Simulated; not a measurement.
# S2F2Tb2, BLYP: a self-consistent calculation at fixed positions

Program: an electronic-structure code (development build), plane waves with its own PAW datasets. The cell is strained, with displaced atoms. It was generated, and needn't be a real material.

## Input

Lengths are in Å, energies in eV and positions fractional. Keys for the starting density, mixing and convergence are left out.

```yaml
crystal:
  lattice:
    - [3.762163, -0.087021, 0.008809]
    - [-0.087021, 3.892488, -0.003491]
    - [0.01581, -0.006266, 6.969034]
  atoms:
    - { symbol: S, position: [0.248222, 0.266726, 0.6752] }
    - { symbol: S, position: [0.800019, 0.807688, 0.321966] }
    - { symbol: F, position: [0.784849, 0.260988, 0.98404] }
    - { symbol: F, position: [0.278961, 0.730221, 0.003725] }
    - { symbol: Tb, position: [0.254282, 0.254056, 0.241589] }
    - { symbol: Tb, position: [0.772516, 0.820912, 0.751925] }
kpoints:
  mp_grid: { grid: [5, 5, 3], shift: [0.5, 0.5, 0.0] }
magnetization:
  spin_polarized: true
  magnetic_field: -8.95
scf:
  occupations: { method: fermi_dirac }
hamiltonian:
  pseudopotentials: { kind: paw }
  xc: blyp
basis:
  ecutwfc: 420
```

## Result

- Free energy: -23376.6928 eV per cell, -3896.1155 eV per atom (its zero depends on the PAW datasets)
- Energy extrapolated to zero smearing: -23376.5774 eV per cell
- Valence electrons: 64
- k-points at the start of the run: 38
- Spin: collinear
- Total spin moment of the cell: about -12.0 μB

Electrons near each atom are the smooth valence density's integral over a sphere (radii in Å: S 1.32, F 0.96, Tb 1.40). The spheres may overlap, only waves up to 11 Å⁻¹ are summed, and the values aren't ionic charges. The spin moments are the program's own, from other spheres that don't overlap.

| Atom | Electrons | Spin moment, μB |
|---|---|---|
| S 1 | 5.53 | -0.04 |
| S 2 | 5.54 | -0.04 |
| F 3 | 6.72 | -0.01 |
| F 4 | 6.71 | -0.01 |
| Tb 5 | 16.70 | -5.82 |
| Tb 6 | 16.70 | -5.81 |

Long-wave Fourier components of the smooth valence density, as its integral over the cell times exp(-iG·r), in electrons:

| h k l | d, Å | Re | Im |
|---|---|---|---|
| 0 0 1 | 6.969 | 9.85 | 0.50 |
| 0 1 0 | 3.889 | 5.35 | -1.59 |
| 1 0 0 | 3.759 | 2.96 | -0.37 |
| 0 0 2 | 3.485 | -17.9 | -0.22 |
| 0 1 -1 | 3.399 | 16.0 | -4.72 |
| 0 1 1 | 3.394 | -18.9 | 3.97 |
| 1 0 1 | 3.315 | -20.0 | 0.91 |
| 1 0 -1 | 3.302 | 19.4 | -1.80 |
| 1 -1 0 | 2.767 | 15.6 | 5.97 |
| 1 1 0 | 2.644 | -12.7 | 6.05 |
| 0 1 -2 | 2.597 | -2.32 | 0.20 |
| 0 1 2 | 2.593 | -8.63 | 1.88 |
| 1 -1 1 | 2.575 | -14.1 | 1.30 |
| 1 -1 -1 | 2.567 | -7.68 | 3.03 |

This state isn't known to be the ground state. An open f shell has many self-consistent states, and a run often ends in a higher one.
